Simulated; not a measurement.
# C6K4B2Li2, PBE: a self-consistent calculation at fixed positions

Program: an electronic-structure code (development build), plane waves with its own PAW datasets. The cell is a known structure type with other elements put in, at an estimated volume. It was generated, and needn't be a real material.

## Input

Lengths are in Å, energies in eV and positions fractional. Keys for the starting density, mixing and convergence are left out.

```yaml
crystal:
  lattice:
    - [4.347318, 3.017469, 0.0]
    - [4.347318, -3.017469, 0.0]
    - [1.588347, 0.0, -7.123359]
  atoms:
    - { symbol: C, position: [0.9067, 0.5765, 0.9137] }
    - { symbol: C, position: [0.4235, 0.0933, 0.0863] }
    - { symbol: K, position: [0.0, 0.0, 0.0] }
    - { symbol: B, position: [0.4888, 0.2146, 0.2167] }
    - { symbol: B, position: [0.7854, 0.5112, 0.7833] }
    - { symbol: Li, position: [0.5423, 0.7355, 0.0305] }
    - { symbol: Li, position: [0.2645, 0.4577, 0.9695] }
    - { symbol: K, position: [0.4933, 0.1593, 0.6755] }
    - { symbol: K, position: [0.8407, 0.5067, 0.3245] }
    - { symbol: C, position: [0.5051, 0.6299, 0.7868] }
    - { symbol: C, position: [0.3701, 0.4949, 0.2132] }
    - { symbol: C, position: [0.6768, 0.0606, 0.3337] }
    - { symbol: C, position: [0.9394, 0.3232, 0.6663] }
    - { symbol: K, position: [0.1646, 0.8354, 0.5] }
kpoints:
  mp_grid: { grid: [4, 4, 3], shift: [0.5, 0.5, 0.0] }
magnetization:
  spin_polarized: false
scf:
  occupations: { method: fermi_dirac, width: 0.0153 }
  lower_state_search: "off"
hamiltonian:
  pseudopotentials: { kind: paw }
  xc: pbe
basis:
  ecutwfc: 420
```

## Result

- Free energy: -8357.0978 eV per cell, -596.9356 eV per atom (its zero depends on the PAW datasets)
- Energy extrapolated to zero smearing: -8357.0924 eV per cell
- Valence electrons: 72
- k-points at the start of the run: 16
- Spin: not polarised

Electrons near each atom are the smooth valence density's integral over a sphere (radii in Å: C 1.06, K 1.40, B 1.15, Li 1.40). The spheres may overlap, only waves up to 11 Å⁻¹ are summed, and the values aren't ionic charges.

| Atom | Electrons |
|---|---|
| C 1 | 3.84 |
| C 2 | 3.84 |
| K 3 | 8.04 |
| B 4 | 4.88 |
| B 5 | 4.88 |
| Li 6 | 4.07 |
| Li 7 | 4.07 |
| K 8 | 7.98 |
| K 9 | 7.98 |
| C 10 | 3.81 |
| C 11 | 3.81 |
| C 12 | 3.79 |
| C 13 | 3.79 |
| K 14 | 7.92 |

Long-wave Fourier components of the smooth valence density, as its integral over the cell times exp(-iG·r), in electrons:

| h k l | d, Å | Re | Im |
|---|---|---|---|
| 0 0 1 | 7.123 | 3.62 | 0.00 |
| 0 1 0 | 4.918 | -1.04 | -1.96 |
| 1 0 0 | 4.918 | -1.04 | 1.96 |
| 0 1 1 | 4.309 | 0.73 | 0.89 |
| 1 0 1 | 4.309 | 0.73 | -0.89 |
| 1 1 0 | 4.243 | 1.03 | 0.00 |
| 1 1 1 | 4.054 | 2.01 | 0.00 |
| 0 1 -1 | 3.828 | -1.40 | -0.27 |
| 1 0 -1 | 3.828 | -1.40 | 0.27 |
| 0 0 2 | 3.562 | 0.41 | 0.00 |
| 1 1 -1 | 3.340 | -4.41 | 0.00 |
| 1 1 2 | 3.078 | 13.1 | 0.00 |
| 0 1 2 | 3.075 | 3.92 | 1.06 |
| 1 0 2 | 3.075 | 3.92 | -1.06 |

This state isn't known to be the ground state.
